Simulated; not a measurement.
# SePr, a composed functional: a self-consistent calculation at fixed positions

Program: an electronic-structure code (development build), plane waves with its own PAW datasets. The cell is a known structure type with other elements put in, then strained and with its atoms displaced. It was generated, and needn't be a real material.

## Input

Lengths are in Å, energies in eV and positions fractional. Keys for the starting density, mixing and convergence are left out.

```yaml
crystal:
  lattice:
    - [-0.01347, 3.085974, 3.123688]
    - [2.782295, 0.117253, 2.992965]
    - [2.873493, 3.046449, 0.026055]
  atoms:
    - { symbol: Se, position: [0.939646, 0.045019, 0.997531] }
    - { symbol: Pr, position: [0.462637, 0.497546, 0.484459] }
kpoints:
  mp_grid: { grid: [5, 6, 5], shift: [0.0, 0.0, 0.5] }
magnetization:
  spin_polarized: false
scf:
  occupations: { method: fermi_dirac, width: 0.0107 }
  lower_state_search: standard
hamiltonian:
  pseudopotentials: { kind: paw }
  xc: { exchange: r2scan, correlation: pbe }
basis:
  ecutwfc: 500
```

## Result

- Free energy: -12428.0664 eV per cell, -6214.0332 eV per atom (its zero depends on the PAW datasets)
- Energy extrapolated to zero smearing: -12428.0639 eV per cell
- Valence electrons: 29
- k-points at the start of the run: 76
- Spin: not polarised

Electrons near each atom are the smooth valence density's integral over a sphere (radii in Å: Se 1.40, Pr 1.40). The spheres may overlap, only waves up to 11 Å⁻¹ are summed, and the values aren't ionic charges.

| Atom | Electrons |
|---|---|
| Se 1 | 15.30 |
| Pr 2 | 10.47 |

Long-wave Fourier components of the smooth valence density, as the integral over the cell of the density times exp(-iG·r), in electrons:

| h k l | d, Å | Re | Im |
|---|---|---|---|
| 1 0 0 | 3.481 | 4.54 | 2.87 |
| 1 1 1 | 3.460 | 5.55 | -0.97 |
| 0 0 1 | 3.430 | 5.26 | -0.47 |
| 0 1 0 | 3.287 | 4.81 | -3.34 |
| 1 1 0 | 3.041 | 16.5 | 2.47 |
| 1 0 1 | 3.004 | 15.4 | 6.04 |
| 0 1 1 | 2.833 | 15.2 | -2.20 |
| 2 1 1 | 2.195 | 10.2 | 5.77 |
| 1 0 -1 | 2.112 | 10.5 | 3.31 |
| 1 1 2 | 2.090 | 10.5 | 2.21 |
| 0 1 -1 | 2.083 | 10.5 | -2.61 |
| 1 2 1 | 2.036 | 10.2 | -0.45 |
| 1 -1 0 | 2.033 | 8.67 | 5.40 |
| 2 1 0 | 1.861 | 4.64 | 2.40 |

This state isn't known to be the ground state. Spin polarisation was switched off, and a magnetic state may lie much lower.
